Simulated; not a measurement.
# Se2Yb4S8, PBE +U: a self-consistent calculation at fixed positions

Program: an electronic-structure code (development build), plane waves with its own PAW datasets. The cell is a known structure type with other elements put in, at an estimated volume. It was generated, and needn't be a real material.

## Input

Lengths are in Å, energies in eV and positions fractional. Keys for the starting density, mixing and convergence are left out.

```yaml
crystal:
  lattice:
    - [0.0, 5.644976, 5.644976]
    - [5.644976, 0.0, 5.644976]
    - [5.644976, 5.644976, 0.0]
  atoms:
    - { symbol: Se, position: [0.0, 0.0, 0.0] }
    - { symbol: Se, position: [0.25, 0.25, 0.25] }
    - { symbol: Yb, position: [0.625, 0.625, 0.625] }
    - { symbol: Yb, position: [0.125, 0.625, 0.625] }
    - { symbol: Yb, position: [0.625, 0.625, 0.125] }
    - { symbol: Yb, position: [0.625, 0.125, 0.625] }
    - { symbol: S, position: [0.378, 0.378, 0.378] }
    - { symbol: S, position: [0.384, 0.872, 0.872] }
    - { symbol: S, position: [0.378, 0.378, 0.866] }
    - { symbol: S, position: [0.872, 0.384, 0.872] }
    - { symbol: S, position: [0.866, 0.378, 0.378] }
    - { symbol: S, position: [0.872, 0.872, 0.872] }
    - { symbol: S, position: [0.378, 0.866, 0.378] }
    - { symbol: S, position: [0.872, 0.872, 0.384] }
kpoints:
  mp_grid: { grid: [3, 3, 3], shift: [0.0, 0.0, 0.0] }
magnetization:
  spin_polarized: false
scf:
  occupations: { method: fermi_dirac }
hamiltonian:
  pseudopotentials: { kind: paw }
  xc: pbe
  hubbard:
    projectors: all-electron-ortho-atomic
    sites: [{ species: Yb, l: f, u_eff: 3.03 }]
basis:
  ecutwfc: 420
```

## Result

- Free energy: -73347.3210 eV per cell, -5239.0944 eV per atom (its zero depends on the PAW datasets)
- Energy extrapolated to zero smearing: -73347.1431 eV per cell
- Valence electrons: 176
- k-points at the start of the run: 4
- Spin: not polarised

Electrons near each atom are the smooth valence density's integral over a sphere (radii in Å: Se 1.40, Yb 1.40, S 1.32). The spheres may overlap, only waves up to 11 Å⁻¹ are summed, and the values aren't ionic charges.

| Atom | Electrons |
|---|---|
| Se 1 | 14.65 |
| Se 2 | 14.65 |
| Yb 3 | 22.05 |
| Yb 4 | 22.05 |
| Yb 5 | 22.05 |
| Yb 6 | 22.05 |
| S 7 | 5.28 |
| S 8 | 5.28 |
| S 9 | 5.28 |
| S 10 | 5.28 |
| S 11 | 5.28 |
| S 12 | 5.28 |
| S 13 | 5.28 |
| S 14 | 5.28 |

Eigenvalues of the Hubbard occupation matrices (for one spin):

- Yb 3 4f: 0.97 0.97 0.97 0.99 0.99 0.99 0.99
- Yb 4 4f: 0.97 0.97 0.97 0.99 0.99 0.99 0.99
- Yb 5 4f: 0.97 0.97 0.97 0.99 0.99 0.99 0.99
- Yb 6 4f: 0.97 0.97 0.97 0.99 0.99 0.99 0.99

Long-wave Fourier components of the smooth valence density, as its integral over the cell times exp(-iG·r), in electrons:

| h k l | d, Å | Re | Im |
|---|---|---|---|
| 0 0 1 | 6.518 | -17.1 | 17.1 |
| 0 1 0 | 6.518 | -17.1 | 17.1 |
| 1 0 0 | 6.518 | -17.1 | 17.1 |
| 1 1 1 | 6.518 | -17.1 | -17.1 |
| 0 1 -1 | 3.992 | 24.6 | 0.00 |
| 1 0 -1 | 3.992 | 24.6 | 0.00 |
| 1 1 2 | 3.992 | 24.6 | 0.00 |
| 1 2 1 | 3.992 | 24.6 | 0.00 |
| 1 -1 0 | 3.992 | 24.6 | 0.00 |
| 2 1 1 | 3.992 | 24.6 | 0.00 |
| 0 1 2 | 3.404 | 36.2 | 36.2 |
| 0 2 1 | 3.404 | 36.2 | 36.2 |
| 1 0 2 | 3.404 | 36.2 | 36.2 |
| 1 1 -1 | 3.404 | 36.2 | -36.2 |

This state isn't known to be the ground state.
